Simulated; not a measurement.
# Y2Cu6P5, a composed functional: a self-consistent calculation at fixed positions

Program: an electronic-structure code (development build), plane waves with its own PAW datasets. The cell is a known structure type with other elements put in, at an estimated volume. It was generated, and needn't be a real material.

## Input

Lengths are in Å, energies in eV and positions fractional. Keys for the starting density, mixing and convergence are left out.

```yaml
crystal:
  lattice:
    - [0.0, 4.020123, 0.0]
    - [4.020123, 0.0, 0.0]
    - [2.010061, 2.010061, -12.142359]
  atoms:
    - { symbol: "Y", position: [0.35104, 0.35104, 0.29792] }
    - { symbol: "Y", position: [0.64896, 0.64896, 0.70208] }
    - { symbol: Cu, position: [0.05232, 0.55232, 0.89536] }
    - { symbol: Cu, position: [0.55232, 0.05232, 0.89536] }
    - { symbol: Cu, position: [0.94768, 0.44768, 0.10464] }
    - { symbol: Cu, position: [0.44768, 0.94768, 0.10464] }
    - { symbol: Cu, position: [0.75, 0.25, 0.5] }
    - { symbol: Cu, position: [0.25, 0.75, 0.5] }
    - { symbol: P, position: [0.5, 0.5, 0.0] }
    - { symbol: P, position: [0.1057, 0.1057, 0.7886] }
    - { symbol: P, position: [0.8943, 0.8943, 0.2114] }
    - { symbol: P, position: [0.1971, 0.1971, 0.6058] }
    - { symbol: P, position: [0.8029, 0.8029, 0.3942] }
kpoints:
  mp_grid: { grid: [5, 5, 2], shift: [0.0, 0.0, 0.5] }
magnetization:
  spin_polarized: false
scf:
  occupations: { method: fermi_dirac }
  lower_state_search: "off"
hamiltonian:
  pseudopotentials: { kind: paw }
  xc: { exchange: r2scan, correlation: pbe }
basis:
  ecutwfc: 500
```

## Result

- Free energy: -51305.8567 eV per cell, -3946.6044 eV per atom (its zero depends on the PAW datasets)
- Energy extrapolated to zero smearing: -51305.8037 eV per cell
- Valence electrons: 161
- k-points at the start of the run: 15
- Spin: not polarised

Electrons near each atom are the smooth valence density's integral over a sphere (radii in Å: Y 1.40, Cu 1.40, P 1.39). The spheres may overlap, only waves up to 11 Å⁻¹ are summed, and the values aren't ionic charges.

| Atom | Electrons |
|---|---|
| Y 1 | 8.85 |
| Y 2 | 8.85 |
| Cu 3 | 18.78 |
| Cu 4 | 18.78 |
| Cu 5 | 18.78 |
| Cu 6 | 18.78 |
| Cu 7 | 18.75 |
| Cu 8 | 18.75 |
| P 9 | 4.97 |
| P 10 | 4.93 |
| P 11 | 4.93 |
| P 12 | 4.89 |
| P 13 | 4.89 |

Long-wave Fourier components of the smooth valence density, as its integral over the cell times exp(-iG·r), in electrons:

| h k l | d, Å | Re | Im |
|---|---|---|---|
| 0 0 1 | 12.142 | 15.2 | 0.00 |
| 0 0 2 | 6.071 | 37.6 | 0.00 |
| 0 0 3 | 4.048 | -45.6 | 0.00 |
| 0 1 1 | 3.966 | -4.68 | 0.00 |
| 1 0 1 | 3.966 | -4.68 | 0.00 |
| 0 1 0 | 3.966 | -4.68 | 0.00 |
| 1 0 0 | 3.966 | -4.68 | 0.00 |
| 0 1 2 | 3.601 | 3.15 | 0.00 |
| 0 1 -1 | 3.601 | 3.15 | 0.00 |
| 1 0 2 | 3.601 | 3.15 | 0.00 |
| 1 0 -1 | 3.601 | 3.15 | 0.00 |
| 0 1 3 | 3.097 | -1.49 | 0.00 |
| 1 0 3 | 3.097 | -1.49 | 0.00 |
| 0 1 -2 | 3.097 | -1.49 | 0.00 |

This state isn't known to be the ground state.
